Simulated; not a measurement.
# H2O2VGa2, r2SCAN +U: a self-consistent calculation at fixed positions

Program: an electronic-structure code (development build), plane waves with its own PAW datasets. The cell is a known structure type with other elements put in, at an estimated volume. It was generated, and needn't be a real material.

## Input

Lengths are in Å, energies in eV and positions fractional. Keys for the starting density, mixing and convergence are left out.

```yaml
crystal:
  lattice:
    - [1.51093, 2.617006, 0.0]
    - [-1.51093, 2.617006, 0.0]
    - [0.0, 0.0, 32.068349]
  atoms:
    - { symbol: H, position: [0.66667, 0.66666, 0.38513] }
    - { symbol: O, position: [0.66667, 0.66666, 0.41812] }
    - { symbol: V, position: [0.0, 0.0, 0.45845] }
    - { symbol: O, position: [0.33333, 0.33334, 0.49822] }
    - { symbol: H, position: [0.33333, 0.33334, 0.53131] }
    - { symbol: Ga, position: [0.0, 0.0, 0.61768] }
    - { symbol: Ga, position: [0.33333, 0.33334, 0.61769] }
kpoints:
  mp_grid: { grid: [7, 7, 1], shift: [0.0, 0.0, 0.5] }
magnetization:
  spin_polarized: false
scf:
  occupations: { method: fermi_dirac, width: 0.075 }
  lower_state_search: "off"
hamiltonian:
  pseudopotentials: { kind: paw }
  xc: r2scan
  hubbard:
    projectors: all-electron-ortho-atomic
    sites: [{ species: V, l: d, u_eff: 4.2 }]
basis:
  ecutwfc: 500
```

## Result

- Free energy: -11649.2091 eV per cell, -1664.1727 eV per atom (its zero depends on the PAW datasets)
- Energy extrapolated to zero smearing: -11649.1610 eV per cell
- Valence electrons: 53
- k-points at the start of the run: 8
- Spin: not polarised

Electrons near each atom are the smooth valence density's integral over a sphere (radii in Å: H 0.66, O 0.95, V 1.40, Ga 1.40). The spheres may overlap, only waves up to 11 Å⁻¹ are summed, and the values aren't ionic charges.

| Atom | Electrons |
|---|---|
| H 1 | 0.84 |
| O 2 | 5.82 |
| V 3 | 12.10 |
| O 4 | 5.82 |
| H 5 | 0.82 |
| Ga 6 | 15.33 |
| Ga 7 | 15.34 |

Eigenvalues of the Hubbard occupation matrices (for one spin):

- V 3 3d: 0.12 0.12 0.28 0.28 0.92

Long-wave Fourier components of the smooth valence density, as its integral over the cell times exp(-iG·r), in electrons:

| h k l | d, Å | Re | Im |
|---|---|---|---|
| 0 0 1 | 32.068 | -44.5 | 10.7 |
| 0 0 2 | 16.034 | 23.4 | -13.3 |
| 0 0 3 | 10.689 | 0.04 | 4.93 |
| 0 0 4 | 8.017 | -15.2 | 10.9 |
| 0 0 5 | 6.414 | 16.5 | -25.9 |
| 0 0 6 | 5.345 | -6.22 | 32.1 |
| 0 0 7 | 4.581 | -8.02 | -26.1 |
| 0 0 8 | 4.008 | 17.5 | 11.1 |
| 0 0 9 | 3.563 | -17.2 | 5.69 |
| 0 0 10 | 3.207 | 7.94 | -16.5 |
| 0 0 11 | 2.915 | 4.83 | 17.1 |
| 0 0 12 | 2.672 | -14.3 | -8.72 |
| 0 1 0 | 2.617 | 7.25 | -7.25 |
| 1 0 0 | 2.617 | 7.25 | -7.25 |

A later search on this cell and these settings reached a state 59 meV per atom lower, so the state above isn't the ground state.
